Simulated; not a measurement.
# InS, r2SCAN: a self-consistent calculation at fixed positions

Program: an electronic-structure code (development build), plane waves with its own PAW datasets. The cell is a known structure type with other elements put in, at an estimated volume. It was generated, and needn't be a real material.

## Input

Lengths are in Å, energies in eV and positions fractional. Keys for the starting density, mixing and convergence are left out.

```yaml
crystal:
  lattice:
    - [0.0, 2.733564, 2.733564]
    - [2.733564, 0.0, 2.733564]
    - [2.733564, 2.733564, 0.0]
  atoms:
    - { symbol: In, position: [0.5, 0.5, 0.5] }
    - { symbol: S, position: [0.0, 0.0, 0.0] }
kpoints:
  mp_grid: { grid: [6, 6, 6], shift: [0.0, 0.0, 0.0] }
magnetization:
  spin_polarized: false
scf:
  occupations: { method: fermi_dirac, width: 0.0949 }
  lower_state_search: "off"
hamiltonian:
  pseudopotentials: { kind: paw }
  xc: r2scan
basis:
  ecutwfc: 500
```

## Result

- Free energy: -6518.5963 eV per cell, -3259.2981 eV per atom (its zero depends on the PAW datasets)
- Energy extrapolated to zero smearing: -6518.5765 eV per cell
- Valence electrons: 19
- k-points at the start of the run: 16
- Spin: not polarised

Electrons near each atom are the smooth valence density's integral over a sphere (radii in Å: In 1.40, S 1.32). The spheres may overlap, only waves up to 11 Å⁻¹ are summed, and the values aren't ionic charges.

| Atom | Electrons |
|---|---|
| In 1 | 11.41 |
| S 2 | 5.39 |

Long-wave Fourier components of the smooth valence density, as the integral over the cell of the density times exp(-iG·r), in electrons:

| h k l | d, Å | Re | Im |
|---|---|---|---|
| 0 0 1 | 3.156 | -4.99 | 0.00 |
| 0 1 0 | 3.156 | -4.99 | 0.00 |
| 1 0 0 | 3.156 | -4.99 | 0.00 |
| 1 1 1 | 3.156 | -4.99 | 0.00 |
| 0 1 1 | 2.734 | 9.17 | 0.00 |
| 1 0 1 | 2.734 | 9.17 | 0.00 |
| 1 1 0 | 2.734 | 9.17 | 0.00 |
| 0 1 -1 | 1.933 | 5.18 | 0.00 |
| 1 0 -1 | 1.933 | 5.18 | 0.00 |
| 1 1 2 | 1.933 | 5.18 | 0.00 |
| 1 2 1 | 1.933 | 5.18 | 0.00 |
| 1 -1 0 | 1.933 | 5.18 | 0.00 |
| 2 1 1 | 1.933 | 5.18 | 0.00 |
| 1 1 -1 | 1.648 | -3.34 | 0.00 |

This state isn't known to be the ground state.
